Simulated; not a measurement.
# NH3, revPBE0: a self-consistent calculation at fixed positions

Program: an electronic-structure code (development build), plane waves with its own PAW datasets. The system is an isolated atom, molecule or cluster in a periodic box.

## Input

Lengths are in Å, energies in eV and positions fractional. Keys for the starting density, mixing and convergence are left out.

```yaml
crystal:
  lattice:
    - [11.870086, 0.0, 0.0]
    - [0.0, 12.684411, 0.0]
    - [0.0, 0.0, 12.674101]
  atoms:
    - { symbol: "N", position: [0.472744788, 0.488455726, 0.515747032] }
    - { symbol: H, position: [0.527255212, 0.442395095, 0.557245005] }
    - { symbol: H, position: [0.473453723, 0.448712049, 0.442754995] }
    - { symbol: H, position: [0.511487503, 0.557604905, 0.502688976] }
kpoints:
  mp_grid: { grid: [1, 1, 1], shift: [0, 0, 0] }
magnetization:
  spin_polarized: false
scf:
  occupations: { method: fermi_dirac }
hamiltonian:
  pseudopotentials: { kind: paw }
  xc: revpbe0
basis:
  ecutwfc: 420
```

## Result

- Free energy: -433.8428 eV per cell, -108.4607 eV per atom (its zero depends on the PAW datasets)
- Valence electrons: 8
- k-points at the start of the run: 1
- Spin: not polarised

Electrons near each atom are the smooth valence density's integral over a sphere (radii in Å: N 1.02, H 0.66). The spheres may overlap, only waves up to 11 Å⁻¹ are summed, and the values aren't ionic charges.

| Atom | Electrons |
|---|---|
| N 1 | 5.43 |
| H 2 | 0.97 |
| H 3 | 0.91 |
| H 4 | 0.99 |

Long-wave Fourier components of the smooth valence density, as its integral over the cell times exp(-iG·r), in electrons:

| h k l | d, Å | Re | Im |
|---|---|---|---|
| 0 1 0 | 12.684 | -7.65 | -0.64 |
| 0 0 1 | 12.674 | -7.67 | 0.56 |
| 1 0 0 | 11.870 | -7.63 | -0.90 |
| 0 1 1 | 8.966 | 7.38 | 0.05 |
| 0 1 -1 | 8.966 | 7.30 | 1.14 |
| 1 1 0 | 8.667 | 7.23 | 1.49 |
| 1 -1 0 | 8.667 | 7.38 | 0.27 |
| 1 0 1 | 8.664 | 7.36 | 0.34 |
| 1 0 -1 | 8.664 | 7.29 | 1.40 |
| 1 1 1 | 7.154 | -7.01 | -0.88 |
| 1 1 -1 | 7.154 | -6.87 | -1.95 |
| 1 -1 1 | 7.154 | -7.08 | 0.22 |
| 1 -1 -1 | 7.154 | -7.09 | -0.78 |
| 0 2 0 | 6.342 | 6.71 | 1.17 |

This state isn't known to be the ground state.
